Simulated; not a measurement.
# SnTl2As2S6, a composed functional: a self-consistent calculation at fixed positions

Program: an electronic-structure code (development build), plane waves with its own PAW datasets. The cell is a slab in vacuum. It was generated, and needn't be a real material.

## Input

Lengths are in Å, energies in eV and positions fractional. Keys for the starting density, mixing and convergence are left out.

```yaml
crystal:
  lattice:
    - [6.764163, 0.0, 0.0]
    - [-3.438046, -5.879764, 0.0]
    - [0.0, 0.0, 15.694699]
  atoms:
    - { symbol: Sn, position: [0.98972, 0.986239, 0.068177] }
    - { symbol: Tl, position: [0.658737, 0.352208, 0.242808] }
    - { symbol: Tl, position: [0.319714, 0.661981, 0.358519] }
    - { symbol: As, position: [0.661097, 0.341555, 0.037432] }
    - { symbol: As, position: [0.35746, 0.681285, 0.101397] }
    - { symbol: S, position: [0.345498, 0.207059, 0.419701] }
    - { symbol: S, position: [0.825575, 0.640804, 0.415546] }
    - { symbol: S, position: [0.762314, 0.102789, 0.420829] }
    - { symbol: S, position: [0.667198, 0.817806, 0.168035] }
    - { symbol: S, position: [0.114437, 0.322682, 0.18026] }
    - { symbol: S, position: [0.170434, 0.859623, 0.171204] }
kpoints:
  mp_grid: { grid: [3, 3, 1], shift: [0.5, 0.0, 0.0] }
magnetization:
  spin_polarized: false
scf:
  occupations: { method: fermi_dirac }
  lower_state_search: "off"
hamiltonian:
  pseudopotentials: { kind: paw }
  xc: { exchange: r2scan, correlation: pbesol }
basis:
  ecutwfc: 500
```

## Result

- Free energy: -44177.6027 eV per cell, -4016.1457 eV per atom (its zero depends on the PAW datasets)
- Energy extrapolated to zero smearing: -44177.3885 eV per cell
- Valence electrons: 106
- k-points at the start of the run: 5
- Spin: not polarised

Electrons near each atom are the smooth valence density's integral over a sphere (radii in Å: Sn 1.40, Tl 1.40, As 1.40, S 1.32). The spheres may overlap, only waves up to 11 Å⁻¹ are summed, and the values aren't ionic charges.

| Atom | Electrons |
|---|---|
| Sn 1 | 12.15 |
| Tl 2 | 11.03 |
| Tl 3 | 11.06 |
| As 4 | 13.46 |
| As 5 | 14.07 |
| S 6 | 4.80 |
| S 7 | 4.81 |
| S 8 | 4.81 |
| S 9 | 5.53 |
| S 10 | 5.19 |
| S 11 | 5.31 |

Long-wave Fourier components of the smooth valence density, as its integral over the cell times exp(-iG·r), in electrons:

| h k l | d, Å | Re | Im |
|---|---|---|---|
| 0 0 1 | 15.695 | 23.9 | -64.2 |
| 0 0 2 | 7.847 | 10.1 | -18.5 |
| 1 -1 0 | 5.887 | -4.53 | -1.48 |
| 0 1 0 | 5.880 | -7.87 | 2.30 |
| 1 0 0 | 5.839 | -10.3 | 2.89 |
| 1 -1 1 | 5.512 | 5.40 | 1.71 |
| 1 -1 -1 | 5.512 | 0.25 | -7.97 |
| 0 1 1 | 5.506 | 6.70 | 6.47 |
| 0 1 -1 | 5.506 | -2.78 | -8.03 |
| 1 0 1 | 5.473 | -0.80 | 11.4 |
| 1 0 -1 | 5.473 | 3.44 | -3.65 |
| 0 0 3 | 5.232 | 2.26 | -37.5 |
| 1 -1 2 | 4.709 | 7.55 | -8.52 |
| 1 -1 -2 | 4.709 | 2.67 | 1.62 |

This state isn't known to be the ground state.
